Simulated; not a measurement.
# Br4Rb2I2Pt, PBE: a self-consistent calculation at fixed positions

Program: an electronic-structure code (development build), plane waves with its own PAW datasets. The cell is a known structure type with other elements put in, then strained and with its atoms displaced. It was generated, and needn't be a real material.

## Input

Lengths are in Å, energies in eV and positions fractional. Keys for the starting density, mixing and convergence are left out.

```yaml
crystal:
  lattice:
    - [-4.181086, 4.307515, 4.480553]
    - [4.381449, -4.298158, 4.658583]
    - [4.309399, 4.426472, -4.471832]
  atoms:
    - { symbol: Br, position: [0.203511, 0.175514, 0.388029] }
    - { symbol: Br, position: [0.2037, 0.794309, 0.999491] }
    - { symbol: Br, position: [0.783563, 0.788425, 0.576629] }
    - { symbol: Br, position: [0.78378, 0.207885, 0.011006] }
    - { symbol: Rb, position: [0.252855, 0.746914, 0.481281] }
    - { symbol: Rb, position: [0.745507, 0.260565, 0.493302] }
    - { symbol: I, position: [0.339113, 0.34086, 0.985479] }
    - { symbol: I, position: [0.684163, 0.656832, 0.036673] }
    - { symbol: Pt, position: [0.977095, 0.973912, 0.976346] }
kpoints:
  mp_grid: { grid: [3, 3, 3], shift: [0.0, 0.0, 0.5] }
magnetization:
  spin_polarized: false
scf:
  occupations: { method: gaussian, width: 0.0349 }
  lower_state_search: "off"
hamiltonian:
  pseudopotentials: { kind: paw }
  xc: pbe
basis:
  ecutwfc: 420
```

## Result

- Free energy: -45224.0454 eV per cell, -5024.8939 eV per atom (its zero depends on the PAW datasets)
- Energy extrapolated to zero smearing: -45224.0454 eV per cell
- Valence electrons: 98
- k-points at the start of the run: 14
- Spin: not polarised

Electrons near each atom are the smooth valence density's integral over a sphere (radii in Å: Br 1.40, Rb 1.40, I 1.40, Pt 1.40). The spheres may overlap, only waves up to 11 Å⁻¹ are summed, and the values aren't ionic charges.

| Atom | Electrons |
|---|---|
| Br 1 | 6.04 |
| Br 2 | 6.09 |
| Br 3 | 6.07 |
| Br 4 | 6.03 |
| Rb 5 | 7.42 |
| Rb 6 | 7.42 |
| I 7 | 15.01 |
| I 8 | 15.01 |
| Pt 9 | 16.82 |

Long-wave Fourier components of the smooth valence density, as its integral over the cell times exp(-iG·r), in electrons:

| h k l | d, Å | Re | Im |
|---|---|---|---|
| 0 1 0 | 6.433 | 5.93 | 2.89 |
| 1 0 0 | 6.314 | 7.24 | 3.50 |
| 0 1 -1 | 6.308 | 2.21 | -1.22 |
| 0 0 1 | 6.249 | 32.6 | -2.27 |
| 1 0 -1 | 6.160 | 5.07 | -0.15 |
| 1 -1 0 | 6.068 | 32.2 | -4.34 |
| 1 1 -1 | 4.566 | 11.9 | 4.50 |
| 1 -1 1 | 4.366 | 34.1 | -1.06 |
| 1 -1 -1 | 4.341 | 35.8 | -2.54 |
| 1 1 0 | 3.744 | 12.5 | 3.71 |
| 0 2 -1 | 3.702 | 18.0 | 1.21 |
| 0 1 1 | 3.666 | -1.09 | 3.02 |
| 1 0 1 | 3.651 | 0.88 | 3.83 |
| 1 1 -2 | 3.632 | 19.4 | -0.83 |

This state isn't known to be the ground state.
